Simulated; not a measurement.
# Sc2Sn4Mg2Si2Ce, r2SCAN: a self-consistent calculation at fixed positions

Program: an electronic-structure code (development build), plane waves with its own PAW datasets. The cell is a stack of two films. It was generated, and needn't be a real material.

## Input

Lengths are in Å, energies in eV and positions fractional. Keys for the starting density, mixing and convergence are left out.

```yaml
crystal:
  lattice:
    - [4.092268, 0.006078, 0.069728]
    - [-0.006256, -4.182331, 0.033268]
    - [0.230449, -0.106837, 13.678289]
  atoms:
    - { symbol: Sc, position: [0.026432, 0.542336, 0.044462] }
    - { symbol: Sc, position: [0.4948, 0.592345, 0.300018] }
    - { symbol: Sn, position: [0.018892, 0.073946, 0.211194] }
    - { symbol: Sn, position: [0.521232, 0.077497, 0.468118] }
    - { symbol: Sn, position: [0.509917, 0.06346, 0.128215] }
    - { symbol: Sn, position: [0.004387, 0.058563, 0.380926] }
    - { symbol: Mg, position: [0.34144, 0.618448, 0.604098] }
    - { symbol: Mg, position: [0.838185, 0.128573, 0.602463] }
    - { symbol: Si, position: [0.344834, 0.118009, 0.916843] }
    - { symbol: Si, position: [0.33014, 0.132524, 0.708801] }
    - { symbol: Ce, position: [0.856667, 0.61364, 0.810706] }
kpoints:
  mp_grid: { grid: [5, 4, 2], shift: [0.5, 0.0, 0.0] }
magnetization:
  spin_polarized: false
scf:
  occupations: { method: fermi_dirac }
  lower_state_search: standard
hamiltonian:
  pseudopotentials: { kind: paw }
  xc: r2scan
basis:
  ecutwfc: 500
```

## Result

- Free energy: -40149.9028 eV per cell, -3649.9912 eV per atom (its zero depends on the PAW datasets)
- Energy extrapolated to zero smearing: -40149.7549 eV per cell
- Valence electrons: 118
- k-points at the start of the run: 22
- Spin: not polarised

Electrons near each atom are the smooth valence density's integral over a sphere (radii in Å: Sc 1.40, Sn 1.40, Mg 1.40, Si 1.40, Ce 1.40). The spheres may overlap, only waves up to 11 Å⁻¹ are summed, and the values aren't ionic charges.

| Atom | Electrons |
|---|---|
| Sc 1 | 9.45 |
| Sc 2 | 9.55 |
| Sn 3 | 13.12 |
| Sn 4 | 13.01 |
| Sn 5 | 12.87 |
| Sn 6 | 13.06 |
| Mg 7 | 9.20 |
| Mg 8 | 9.46 |
| Si 9 | 3.08 |
| Si 10 | 3.46 |
| Ce 11 | 9.26 |

Long-wave Fourier components of the smooth valence density, as its integral over the cell times exp(-iG·r), in electrons:

| h k l | d, Å | Re | Im |
|---|---|---|---|
| 0 0 1 | 13.671 | -12.6 | -19.9 |
| 0 0 2 | 6.835 | -2.02 | -10.2 |
| 0 0 3 | 4.557 | -4.16 | -1.90 |
| 0 1 0 | 4.182 | 20.5 | -9.53 |
| 1 0 0 | 4.090 | 1.74 | 0.85 |
| 0 1 1 | 4.017 | -20.6 | -13.0 |
| 0 1 -1 | 3.981 | -5.15 | 23.3 |
| 1 0 1 | 3.956 | 4.94 | -1.16 |
| 1 0 -1 | 3.883 | 11.9 | -1.51 |
| 0 1 2 | 3.593 | -2.09 | -7.26 |
| 1 0 2 | 3.564 | -9.60 | 3.74 |
| 0 1 -2 | 3.542 | 6.81 | -1.86 |
| 1 0 -2 | 3.459 | -3.00 | -6.12 |
| 0 0 4 | 3.418 | -14.1 | -7.22 |

This state isn't known to be the ground state.
